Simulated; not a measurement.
# CoMo2B2, r2SCAN: a self-consistent calculation at fixed positions

Program: an electronic-structure code (development build), plane waves with its own PAW datasets. The cell is a known structure type with other elements put in, then strained and with its atoms displaced. It was generated, and needn't be a real material.

## Input

Lengths are in Å, energies in eV and positions fractional. Keys for the starting density, mixing and convergence are left out.

```yaml
crystal:
  lattice:
    - [0.002479, -0.003289, 3.272589]
    - [3.639794, -2.34609, 1.641418]
    - [3.640575, 2.351144, -1.635896]
  atoms:
    - { symbol: Co, position: [0.979174, 0.000553, 0.988861] }
    - { symbol: Mo, position: [0.513839, 0.691843, 0.726049] }
    - { symbol: Mo, position: [0.519392, 0.282655, 0.305107] }
    - { symbol: B, position: [0.823502, 0.692527, 0.299945] }
    - { symbol: B, position: [0.205121, 0.2968, 0.705938] }
kpoints:
  mp_grid: { grid: [7, 5, 5], shift: [0.5, 0.0, 0.0] }
magnetization:
  spin_polarized: false
scf:
  occupations: { method: fermi_dirac }
  lower_state_search: "off"
hamiltonian:
  pseudopotentials: { kind: paw }
  xc: r2scan
basis:
  ecutwfc: 500
```

## Result

- Free energy: -15381.5878 eV per cell, -3076.3176 eV per atom (its zero depends on the PAW datasets)
- Energy extrapolated to zero smearing: -15381.5359 eV per cell
- Valence electrons: 51
- k-points at the start of the run: 88
- Spin: not polarised

Electrons near each atom are the smooth valence density's integral over a sphere (radii in Å: Co 1.39, Mo 1.40, B 1.15). The spheres may overlap, only waves up to 11 Å⁻¹ are summed, and the values aren't ionic charges.

| Atom | Electrons |
|---|---|
| Co 1 | 17.30 |
| Mo 2 | 12.72 |
| Mo 3 | 12.71 |
| B 4 | 2.98 |
| B 5 | 3.03 |

Long-wave Fourier components of the smooth valence density, as the integral over the cell of the density times exp(-iG·r), in electrons:

| h k l | d, Å | Re | Im |
|---|---|---|---|
| 0 0 1 | 3.948 | 8.30 | 1.49 |
| 0 1 0 | 3.943 | 7.51 | -0.54 |
| 0 1 1 | 3.640 | 1.49 | 1.26 |
| 1 1 0 | 2.987 | 14.4 | 1.67 |
| 1 0 -1 | 2.983 | 13.4 | 0.96 |
| 1 1 -1 | 2.687 | -1.01 | -0.33 |
| 1 0 0 | 2.682 | -0.79 | 2.90 |
| 0 1 -1 | 2.347 | 20.5 | 1.11 |
| 1 2 0 | 2.162 | 18.6 | 1.71 |
| 1 0 -2 | 2.161 | 19.1 | 0.70 |
| 1 1 1 | 2.161 | 18.7 | 0.95 |
| 1 -1 -1 | 2.157 | 19.1 | -0.12 |
| 0 1 2 | 2.157 | 16.6 | 0.60 |
| 0 2 1 | 2.155 | 16.8 | 1.05 |

This state isn't known to be the ground state. Spin polarisation was switched off, and a magnetic state may lie much lower.
